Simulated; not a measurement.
# Ca4OAs2, a composed functional: a self-consistent calculation at fixed positions

Program: an electronic-structure code (development build), plane waves with its own PAW datasets. The cell is disordered. It was generated, and needn't be a real material.

## Input

Lengths are in Å, energies in eV and positions fractional. Keys for the starting density, mixing and convergence are left out.

```yaml
crystal:
  lattice:
    - [5.323831, -0.506107, 0.487512]
    - [-0.579875, 6.059049, -0.49851]
    - [0.115171, 0.048125, 5.417888]
  atoms:
    - { symbol: Ca, position: [0.020316, 0.294082, 0.976704] }
    - { symbol: Ca, position: [0.304036, 0.503094, 0.462124] }
    - { symbol: Ca, position: [0.691441, 0.172348, 0.502754] }
    - { symbol: Ca, position: [0.985298, 0.807381, 0.210763] }
    - { symbol: O, position: [0.208712, 0.047964, 0.624882] }
    - { symbol: As, position: [0.758841, 0.605875, 0.768457] }
    - { symbol: As, position: [0.42166, 0.850864, 0.846841] }
kpoints:
  mp_grid: { grid: [4, 3, 4], shift: [0.0, 0.0, 0.5] }
magnetization:
  spin_polarized: false
scf:
  occupations: { method: gaussian, width: 0.0286 }
  lower_state_search: "off"
hamiltonian:
  pseudopotentials: { kind: paw }
  xc: { exchange: slater, correlation: lda }
basis:
  ecutwfc: 420
```

## Result

- Free energy: -17194.6216 eV per cell, -2456.3745 eV per atom (its zero depends on the PAW datasets)
- Energy extrapolated to zero smearing: -17194.6216 eV per cell
- Valence electrons: 76
- k-points at the start of the run: 24
- Spin: not polarised

Electrons near each atom are the smooth valence density's integral over a sphere (radii in Å: Ca 1.40, O 0.95, As 1.40). The spheres may overlap, only waves up to 11 Å⁻¹ are summed, and the values aren't ionic charges.

| Atom | Electrons |
|---|---|
| Ca 1 | 8.51 |
| Ca 2 | 8.50 |
| Ca 3 | 8.53 |
| Ca 4 | 8.52 |
| O 5 | 5.44 |
| As 6 | 14.09 |
| As 7 | 13.99 |

Long-wave Fourier components of the smooth valence density, as its integral over the cell times exp(-iG·r), in electrons:

| h k l | d, Å | Re | Im |
|---|---|---|---|
| 0 1 0 | 5.981 | -0.98 | 10.0 |
| 0 0 1 | 5.378 | -0.81 | 19.5 |
| 1 0 0 | 5.241 | 0.98 | 1.18 |
| 1 -1 0 | 4.371 | -4.13 | -1.07 |
| 0 1 -1 | 4.112 | 8.35 | 9.57 |
| 1 0 1 | 3.953 | 1.61 | -11.2 |
| 0 1 1 | 3.895 | -5.05 | 7.30 |
| 1 1 0 | 3.618 | -3.62 | -13.4 |
| 1 -1 1 | 3.615 | 0.32 | -0.57 |
| 1 0 -1 | 3.581 | 9.98 | 12.5 |
| 1 -1 -1 | 3.206 | -5.87 | 5.86 |
| 1 1 1 | 3.052 | 17.2 | -26.6 |
| 0 2 0 | 2.990 | -3.31 | -1.05 |
| 1 1 -1 | 2.954 | -34.3 | -6.28 |

This state isn't known to be the ground state.
